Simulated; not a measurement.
# K2CdSe2O6, r2SCAN with spin-orbit coupling: a self-consistent calculation at fixed positions

Program: an electronic-structure code (development build), plane waves with its own PAW datasets. The cell matches entry 1560327 of the Crystallography Open Database, at 1.035 times its volume per atom.

## Input

Lengths are in Å, energies in eV and positions fractional. Keys for the starting density, mixing and convergence are left out.

```yaml
crystal:
  lattice:
    - [5.762402, 0.0, 0.0]
    - [-2.881201, 4.990387, 0.0]
    - [0.0, -3.326921, 6.38815]
  atoms:
    - { symbol: K, position: [0.80396, 0.60782, 0.41178] }
    - { symbol: K, position: [0.19604, 0.39218, 0.58822] }
    - { symbol: Cd, position: [0.0, 0.0, 0.0] }
    - { symbol: Se, position: [0.624, 0.2479, 0.8719] }
    - { symbol: Se, position: [0.376, 0.7521, 0.1281] }
    - { symbol: O, position: [0.74196, 0.01822, 0.76018] }
    - { symbol: O, position: [0.74196, 0.48392, 0.76018] }
    - { symbol: O, position: [0.27626, 0.01822, 0.76018] }
    - { symbol: O, position: [0.25804, 0.98178, 0.23982] }
    - { symbol: O, position: [0.72374, 0.98178, 0.23982] }
    - { symbol: O, position: [0.25804, 0.51608, 0.23982] }
kpoints:
  mp_grid: { grid: [4, 4, 3], shift: [0.0, 0.5, 0.0] }
magnetization:
  noncollinear: true
  spin_orbit: true
scf:
  occupations: { method: fermi_dirac, width: 0.0216 }
hamiltonian:
  pseudopotentials: { kind: paw_fr }
  xc: r2scan
basis:
  ecutwfc: 500
```

## Result

- Free energy: -25704.9539 eV per cell, -2336.8140 eV per atom (its zero depends on the PAW datasets)
- Energy extrapolated to zero smearing: -25704.9539 eV per cell
- Valence electrons: 106
- k-points at the start of the run: 24
- Spin: spinor wavefunctions, with every site's spin moment under 0.01 μB

Electrons near each atom are the smooth valence density's integral over a sphere (radii in Å: K 1.40, Cd 1.40, Se 1.40, O 0.95). The spheres may overlap, only waves up to 11 Å⁻¹ are summed, and the values aren't ionic charges.

| Atom | Electrons |
|---|---|
| K 1 | 7.81 |
| K 2 | 7.81 |
| Cd 3 | 18.56 |
| Se 4 | 16.79 |
| Se 5 | 16.79 |
| O 6 | 5.76 |
| O 7 | 5.76 |
| O 8 | 5.76 |
| O 9 | 5.76 |
| O 10 | 5.76 |
| O 11 | 5.76 |

Long-wave Fourier components of the smooth valence density, as its integral over the cell times exp(-iG·r), in electrons:

| h k l | d, Å | Re | Im |
|---|---|---|---|
| 0 0 1 | 6.388 | 26.9 | 0.00 |
| 1 -1 0 | 4.829 | -0.42 | 0.00 |
| 0 1 -1 | 4.829 | -0.40 | 0.00 |
| 1 0 0 | 4.829 | -0.40 | 0.00 |
| 0 1 0 | 4.426 | 16.9 | 0.00 |
| 1 0 -1 | 4.426 | 16.9 | 0.00 |
| 1 -1 1 | 4.426 | 16.9 | 0.00 |
| 1 -1 -1 | 3.456 | -15.8 | 0.00 |
| 0 1 -2 | 3.456 | -15.8 | 0.00 |
| 1 0 1 | 3.456 | -15.8 | 0.00 |
| 0 0 2 | 3.194 | -9.68 | 0.00 |
| 0 1 1 | 3.040 | 42.6 | 0.00 |
| 1 0 -2 | 3.040 | 42.6 | 0.00 |
| 1 -1 2 | 3.040 | 42.6 | 0.00 |

This state isn't known to be the ground state.
